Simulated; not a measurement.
# Re3O9, a composed functional: a self-consistent calculation at fixed positions

Program: an electronic-structure code (development build), plane waves with its own PAW datasets. The cell is a slab in vacuum. It was generated, and needn't be a real material.

## Input

Lengths are in Å, energies in eV and positions fractional. Keys for the starting density, mixing and convergence are left out.

```yaml
crystal:
  lattice:
    - [5.183719, 0.0, 0.0]
    - [-0.085668, -3.821395, 0.0]
    - [0.0, 0.0, 23.66168817]
  atoms:
    - { symbol: Re, position: [0.869699, 0.988488, 0.3592305] }
    - { symbol: Re, position: [0.332792, 0.017033, 0.47593645] }
    - { symbol: Re, position: [0.807939, 0.046826, 0.59241082] }
    - { symbol: O, position: [0.096659, 0.021103, 0.41643717] }
    - { symbol: O, position: [0.584054, 0.010648, 0.52650083] }
    - { symbol: O, position: [0.062147, 0.023233, 0.64014243] }
    - { symbol: O, position: [0.615726, 0.03406, 0.41517374] }
    - { symbol: O, position: [0.089727, 0.034754, 0.52857447] }
    - { symbol: O, position: [0.572873, 0.013146, 0.6407695] }
    - { symbol: O, position: [0.88809, 0.473966, 0.36732799] }
    - { symbol: O, position: [0.340281, 0.529951, 0.47430673] }
    - { symbol: O, position: [0.830988, 0.51094, 0.58749712] }
kpoints:
  mp_grid: { grid: [4, 5, 1], shift: [0.0, 0.5, 0.0] }
magnetization:
  spin_polarized: false
scf:
  occupations: { method: fermi_dirac, width: 0.0629 }
  lower_state_search: "off"
hamiltonian:
  pseudopotentials: { kind: paw }
  xc: { exchange: { rpw86: 0.63, slater: 0.37 }, correlation: pbe }
efield:
  axis: 3
  dipole_correction: true
  amplitude: 0.067
basis:
  ecutwfc: 420
```

## Result

- Free energy: -37422.1980 eV per cell, -3118.5165 eV per atom (its zero depends on the PAW datasets)
- Energy extrapolated to zero smearing: -37422.1785 eV per cell
- Valence electrons: 99
- k-points at the start of the run: 11
- Spin: not polarised

Electrons near each atom are the smooth valence density's integral over a sphere (radii in Å: Re 1.40, O 0.95). The spheres may overlap, only waves up to 11 Å⁻¹ are summed, and the values aren't ionic charges.

| Atom | Electrons |
|---|---|
| Re 1 | 14.38 |
| Re 2 | 15.09 |
| Re 3 | 15.47 |
| O 4 | 5.85 |
| O 5 | 5.86 |
| O 6 | 5.63 |
| O 7 | 5.67 |
| O 8 | 5.76 |
| O 9 | 5.71 |
| O 10 | 5.71 |
| O 11 | 5.76 |
| O 12 | 5.80 |

Long-wave Fourier components of the smooth valence density, as its integral over the cell times exp(-iG·r), in electrons:

| h k l | d, Å | Re | Im |
|---|---|---|---|
| 0 0 1 | 23.662 | -81.1 | -2.49 |
| 0 0 2 | 11.831 | 38.7 | 2.35 |
| 0 0 3 | 7.887 | 2.40 | 0.12 |
| 0 0 4 | 5.915 | -21.5 | -2.14 |
| 1 0 0 | 5.182 | 10.8 | 13.7 |
| 1 0 1 | 5.062 | -6.56 | -11.2 |
| 1 0 -1 | 5.062 | -4.07 | -2.52 |
| 1 0 2 | 4.747 | -0.96 | -6.03 |
| 1 0 -2 | 4.747 | -13.2 | -12.3 |
| 0 0 5 | 4.732 | 15.7 | 1.32 |
| 1 0 3 | 4.331 | 3.80 | 28.2 |
| 1 0 -3 | 4.331 | 32.1 | 20.3 |
| 0 0 6 | 3.944 | 2.17 | 2.23 |
| 1 0 4 | 3.898 | -0.02 | -42.0 |

This state isn't known to be the ground state.
